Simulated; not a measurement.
# Ag6Se4Rb2, r2SCAN: a self-consistent calculation at fixed positions

Program: an electronic-structure code (development build), plane waves with its own PAW datasets. The cell is a slab in vacuum. It was generated, and needn't be a real material.

## Input

Lengths are in Å, energies in eV and positions fractional. Keys for the starting density, mixing and convergence are left out.

```yaml
crystal:
  lattice:
    - [9.917885, 0.0, 0.0]
    - [-3.595408, -8.349429, 0.0]
    - [0.0, 0.0, 12.174802]
  atoms:
    - { symbol: Ag, position: [0.538494, 0.678435, 0.052951] }
    - { symbol: Ag, position: [0.256563, 0.112519, 0.286] }
    - { symbol: Se, position: [0.650145, 0.664416, 0.260365] }
    - { symbol: Se, position: [0.140941, 0.113308, 0.091636] }
    - { symbol: Ag, position: [0.258902, 0.42341, 0.169629] }
    - { symbol: Ag, position: [0.534455, 0.348688, 0.176] }
    - { symbol: Ag, position: [0.407779, 0.759987, 0.284523] }
    - { symbol: Ag, position: [0.353761, 0.966722, 0.096572] }
    - { symbol: Se, position: [0.300361, 0.693841, 0.042989] }
    - { symbol: Se, position: [0.633132, 0.285851, 0.036631] }
    - { symbol: Rb, position: [0.836512, 0.107047, 0.217296] }
    - { symbol: Rb, position: [0.962971, 0.68798, 0.162616] }
kpoints:
  mp_grid: { grid: [2, 2, 1], shift: [0.0, 0.0, 0.0] }
magnetization:
  spin_polarized: false
scf:
  occupations: { method: cold, width: 0.0125 }
  lower_state_search: "off"
hamiltonian:
  pseudopotentials: { kind: paw }
  xc: r2scan
basis:
  ecutwfc: 500
```

## Result

- Free energy: -74090.2595 eV per cell, -6174.1883 eV per atom (its zero depends on the PAW datasets)
- Energy extrapolated to zero smearing: -74090.2595 eV per cell
- Valence electrons: 196
- k-points at the start of the run: 4
- Spin: not polarised

Electrons near each atom are the smooth valence density's integral over a sphere (radii in Å: Ag 1.40, Se 1.40, Rb 1.40). The spheres may overlap, only waves up to 11 Å⁻¹ are summed, and the values aren't ionic charges.

| Atom | Electrons |
|---|---|
| Ag 1 | 17.97 |
| Ag 2 | 17.88 |
| Se 3 | 14.89 |
| Se 4 | 14.89 |
| Ag 5 | 17.87 |
| Ag 6 | 18.24 |
| Ag 7 | 17.82 |
| Ag 8 | 17.97 |
| Se 9 | 15.07 |
| Se 10 | 15.18 |
| Rb 11 | 7.44 |
| Rb 12 | 7.45 |

Long-wave Fourier components of the smooth valence density, as its integral over the cell times exp(-iG·r), in electrons:

| h k l | d, Å | Re | Im |
|---|---|---|---|
| 0 0 1 | 12.175 | 90.5 | -132 |
| 1 0 0 | 9.109 | -65.7 | -45.9 |
| 0 1 0 | 8.349 | -3.70 | 8.05 |
| 1 -1 0 | 7.907 | 21.5 | -3.05 |
| 1 0 1 | 7.294 | -63.4 | 20.5 |
| 1 0 -1 | 7.294 | 1.79 | -59.6 |
| 0 1 1 | 6.886 | -4.05 | 0.66 |
| 0 1 -1 | 6.886 | -9.52 | -2.65 |
| 1 -1 1 | 6.631 | -4.83 | -30.1 |
| 1 -1 -1 | 6.631 | 0.13 | 22.0 |
| 0 0 2 | 6.087 | -23.5 | -74.6 |
| 1 1 0 | 5.213 | 21.5 | -43.0 |
| 1 0 2 | 5.061 | -19.1 | 21.0 |
| 1 0 -2 | 5.061 | 20.5 | -12.1 |

This state isn't known to be the ground state.
